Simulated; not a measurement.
# Cd5Eu, PBE with spin-orbit coupling: a self-consistent calculation at fixed positions

Program: an electronic-structure code (development build), plane waves with its own PAW datasets. The cell is a known structure type with other elements put in, then strained and with its atoms displaced. It was generated, and needn't be a real material.

## Input

Lengths are in Å, energies in eV and positions fractional. Keys for the starting density, mixing and convergence are left out.

```yaml
crystal:
  lattice:
    - [3.119681, 5.372776, -0.063229]
    - [-3.131873, 5.379815, -0.031249]
    - [-0.025386, -0.0433, 4.944261]
  atoms:
    - { symbol: Cd, position: [0.360665, 0.365279, 0.998125] }
    - { symbol: Cd, position: [0.680234, 0.668582, 0.042957] }
    - { symbol: Eu, position: [0.003033, 0.017564, 0.029793], spin: 7, spin_axis: [0.97807, 0.17259, -0.1166] }
    - { symbol: Cd, position: [0.549461, 0.524751, 0.484582] }
    - { symbol: Cd, position: [0.479577, 0.012795, 0.50374] }
    - { symbol: Cd, position: [0.009448, 0.489153, 0.535084] }
kpoints:
  mp_grid: { grid: [4, 4, 4], shift: [0.5, 0.5, 0.5] }
magnetization:
  noncollinear: true
  spin_orbit: true
scf:
  occupations: { method: fermi_dirac }
hamiltonian:
  pseudopotentials: { kind: paw_fr }
  xc: pbe
basis:
  ecutwfc: 420
```

## Result

- Free energy: -50062.2326 eV per cell, -8343.7054 eV per atom (its zero depends on the PAW datasets)
- Energy extrapolated to zero smearing: -50062.1547 eV per cell
- Valence electrons: 117
- k-points at the start of the run: 64
- Spin: spinor wavefunctions
- Total spin moment of the cell: about (0.0, 0.3, -7.1) μB

Electrons near each atom are the smooth valence density's integral over a sphere (radii in Å: Cd 1.40, Eu 1.40). The spheres may overlap, only waves up to 11 Å⁻¹ are summed, and the values aren't ionic charges. The spin moments are the program's own, under a smooth weight round each atom that overlaps its neighbours', so an atom can show some of a neighbour's spin and they needn't add up to the total.

| Atom | Electrons | Spin moment (x, y, z), μB |
|---|---|---|
| Cd 1 | 18.69 | 0.00, 0.00, -0.01 |
| Cd 2 | 18.76 | 0.00, 0.00, 0.00 |
| Eu 3 | 14.69 | -0.04, 0.26, -6.42 |
| Cd 4 | 18.79 | 0.00, 0.00, 0.00 |
| Cd 5 | 18.70 | 0.00, 0.00, -0.01 |
| Cd 6 | 18.72 | 0.00, 0.00, -0.01 |

Long-wave Fourier components of the smooth valence density, as its integral over the cell times exp(-iG·r), in electrons:

| h k l | d, Å | Re | Im |
|---|---|---|---|
| 0 1 0 | 5.410 | -23.7 | 0.73 |
| 1 0 0 | 5.399 | -21.4 | 4.20 |
| 1 1 0 | 5.376 | -18.4 | -7.53 |
| 0 0 1 | 4.944 | -4.14 | -4.33 |
| 1 0 -1 | 3.678 | 5.34 | -4.26 |
| 1 1 -1 | 3.671 | 21.0 | 14.1 |
| 0 1 1 | 3.649 | 12.2 | -1.67 |
| 0 1 -1 | 3.649 | 4.42 | 1.78 |
| 1 0 1 | 3.614 | 14.1 | 3.42 |
| 1 1 1 | 3.607 | 12.1 | 4.56 |
| 1 -1 0 | 3.126 | 23.9 | -2.94 |
| 1 2 0 | 3.112 | 23.7 | -1.81 |
| 2 1 0 | 3.106 | 25.1 | 1.67 |
| 0 2 0 | 2.705 | 37.1 | -4.31 |

This state isn't known to be the ground state.
